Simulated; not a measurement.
# Al4P3, r2SCAN: a self-consistent calculation at fixed positions

Program: an electronic-structure code (development build), plane waves with its own PAW datasets. The cell is a crystal's, with a point defect. It was generated, and needn't be a real material.

## Input

Lengths are in Å, energies in eV and positions fractional. Keys for the starting density, mixing and convergence are left out.

```yaml
crystal:
  lattice:
    - [-5.480855, 0.074594, -0.01823]
    - [0.01823, 0.00471, 5.348022]
    - [-2.805906, 5.504642, 2.669606]
  atoms:
    - { symbol: Al, position: [0.006952, 0.02055, 0.004195] }
    - { symbol: Al, position: [0.485417, 0.51374, 0.007269] }
    - { symbol: Al, position: [0.251772, 0.720662, 0.528762] }
    - { symbol: Al, position: [0.734357, 0.237175, 0.49548] }
    - { symbol: P, position: [0.619286, 0.128358, 0.260827] }
    - { symbol: P, position: [0.864467, 0.863799, 0.76316] }
    - { symbol: P, position: [0.348197, 0.391217, 0.730776] }
kpoints:
  mp_grid: { grid: [4, 4, 4], shift: [0.5, 0.0, 0.5] }
magnetization:
  spin_polarized: false
scf:
  occupations: { method: fermi_dirac }
  lower_state_search: "off"
hamiltonian:
  pseudopotentials: { kind: paw }
  xc: r2scan
total_charge: 1
basis:
  ecutwfc: 500
```

## Result

- Free energy: -4444.4800 eV per cell, -634.9257 eV per atom (its zero depends on the PAW datasets)
- Energy extrapolated to zero smearing: -4444.4790 eV per cell
- Valence electrons: 26
- k-points at the start of the run: 32
- Spin: not polarised

Electrons near each atom are the smooth valence density's integral over a sphere (radii in Å: Al 1.40, P 1.39). The spheres may overlap, only waves up to 11 Å⁻¹ are summed, and the values aren't ionic charges.

| Atom | Electrons |
|---|---|
| Al 1 | 2.06 |
| Al 2 | 1.91 |
| Al 3 | 2.36 |
| Al 4 | 2.05 |
| P 5 | 4.74 |
| P 6 | 4.65 |
| P 7 | 4.91 |

Long-wave Fourier components of the smooth valence density, as its integral over the cell times exp(-iG·r), in electrons:

| h k l | d, Å | Re | Im |
|---|---|---|---|
| 0 0 1 | 5.463 | -0.38 | 3.90 |
| 1 0 1 | 4.952 | 3.74 | 3.11 |
| 1 0 0 | 4.845 | -2.41 | 1.94 |
| 0 1 1 | 4.807 | -2.75 | -2.18 |
| 0 1 0 | 4.800 | 1.80 | -2.12 |
| 1 -1 0 | 3.840 | 2.66 | 1.07 |
| 1 1 1 | 3.814 | -2.69 | -1.27 |
| 1 -1 1 | 3.168 | 1.44 | 6.12 |
| 1 1 2 | 3.158 | 2.42 | -6.33 |
| 1 -1 -1 | 3.116 | 2.68 | -5.90 |
| 1 1 0 | 3.098 | 1.47 | 6.12 |
| 1 0 2 | 3.072 | 0.07 | -0.85 |
| 0 1 2 | 3.013 | -1.10 | 1.85 |
| 0 1 -1 | 3.008 | 1.82 | 1.88 |

This state isn't known to be the ground state.
